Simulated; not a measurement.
# Mn2Ge2Li4S8, PBE: a self-consistent calculation at fixed positions

Program: an electronic-structure code (development build), plane waves with its own PAW datasets. The cell is a known structure type with other elements put in, at an estimated volume. It was generated, and needn't be a real material.

## Input

Lengths are in Å, energies in eV and positions fractional. Keys for the starting density, mixing and convergence are left out.

```yaml
crystal:
  lattice:
    - [7.63923742, 0.0, 0.0]
    - [0.0, 6.76289821, 0.0]
    - [0.0, 0.0, 6.288001]
  symmetry: { detect: false, time_reversal: true }
  atoms:
    - { symbol: Mn, position: [0.0, 0.85255, 0.37172], spin: 4.5 }
    - { symbol: Mn, position: [0.5, 0.14745, 0.87172], spin: 4.5 }
    - { symbol: Ge, position: [0.5, 0.82613, 0.37507] }
    - { symbol: Ge, position: [0.0, 0.17387, 0.87507] }
    - { symbol: Li, position: [0.7546, 0.6689, 0.877] }
    - { symbol: Li, position: [0.7454, 0.3311, 0.377] }
    - { symbol: Li, position: [0.2454, 0.6689, 0.877] }
    - { symbol: Li, position: [0.2546, 0.3311, 0.377] }
    - { symbol: S, position: [0.0, 0.86589, 0.77174] }
    - { symbol: S, position: [0.5, 0.13411, 0.27174] }
    - { symbol: S, position: [0.72929, 0.66872, 0.25376] }
    - { symbol: S, position: [0.77071, 0.33128, 0.75376] }
    - { symbol: S, position: [0.27071, 0.66872, 0.25376] }
    - { symbol: S, position: [0.22929, 0.33128, 0.75376] }
    - { symbol: S, position: [0.5, 0.80719, 0.72108] }
    - { symbol: S, position: [0.0, 0.19281, 0.22108] }
kpoints:
  mp_grid: { grid: [3, 3, 3], shift: [0.0, 0.0, 0.5] }
magnetization:
  spin_polarized: true
scf:
  occupations: { method: fermi_dirac }
  lower_state_search: standard
hamiltonian:
  pseudopotentials: { kind: paw }
  xc: pbe
basis:
  ecutwfc: 420
```

## Result

- Free energy: -24435.8874 eV per cell, -1527.2430 eV per atom (its zero depends on the PAW datasets)
- Energy extrapolated to zero smearing: -24435.8873 eV per cell
- Valence electrons: 118
- k-points at the start of the run: 14
- Spin: collinear
- Total spin moment of the cell: about 0.0 μB

Electrons near each atom are the smooth valence density's integral over a sphere (radii in Å: Mn 1.40, Ge 1.40, Li 1.40, S 1.32). The spheres may overlap, only waves up to 11 Å⁻¹ are summed, and the values aren't ionic charges. The spin moments are the program's own, from other spheres that don't overlap.

| Atom | Electrons | Spin moment, μB |
|---|---|---|
| Mn 1 | 13.91 | 4.20 |
| Mn 2 | 13.91 | -4.20 |
| Ge 3 | 13.52 | 0.00 |
| Ge 4 | 13.52 | 0.00 |
| Li 5 | 2.97 | 0.00 |
| Li 6 | 2.97 | 0.00 |
| Li 7 | 2.97 | 0.00 |
| Li 8 | 2.97 | 0.00 |
| S 9 | 5.45 | 0.02 |
| S 10 | 5.45 | -0.02 |
| S 11 | 5.44 | 0.02 |
| S 12 | 5.44 | -0.02 |
| S 13 | 5.44 | 0.02 |
| S 14 | 5.44 | -0.02 |
| S 15 | 5.46 | -0.03 |
| S 16 | 5.46 | 0.03 |

Long-wave Fourier components of the smooth valence density, as its integral over the cell times exp(-iG·r), in electrons:

| h k l | d, Å | Re | Im |
|---|---|---|---|
| 0 1 0 | 6.763 | 23.5 | 0.00 |
| 1 1 0 | 5.064 | 0.00 | -4.17 |
| 1 -1 0 | 5.064 | 0.00 | 4.17 |
| 1 0 1 | 4.855 | 2.11 | 0.87 |
| 1 0 -1 | 4.855 | 2.11 | -0.87 |
| 0 1 1 | 4.605 | 23.8 | -23.4 |
| 0 1 -1 | 4.605 | -23.8 | -23.4 |
| 1 1 1 | 3.944 | -1.58 | -1.82 |
| 1 1 -1 | 3.944 | -1.58 | 1.82 |
| 1 -1 1 | 3.944 | -1.58 | -1.82 |
| 1 -1 -1 | 3.944 | -1.58 | 1.82 |
| 2 0 0 | 3.820 | 36.4 | 0.00 |
| 0 2 0 | 3.381 | -34.2 | 0.00 |
| 2 1 0 | 3.326 | 38.5 | 0.00 |

This state isn't known to be the ground state.
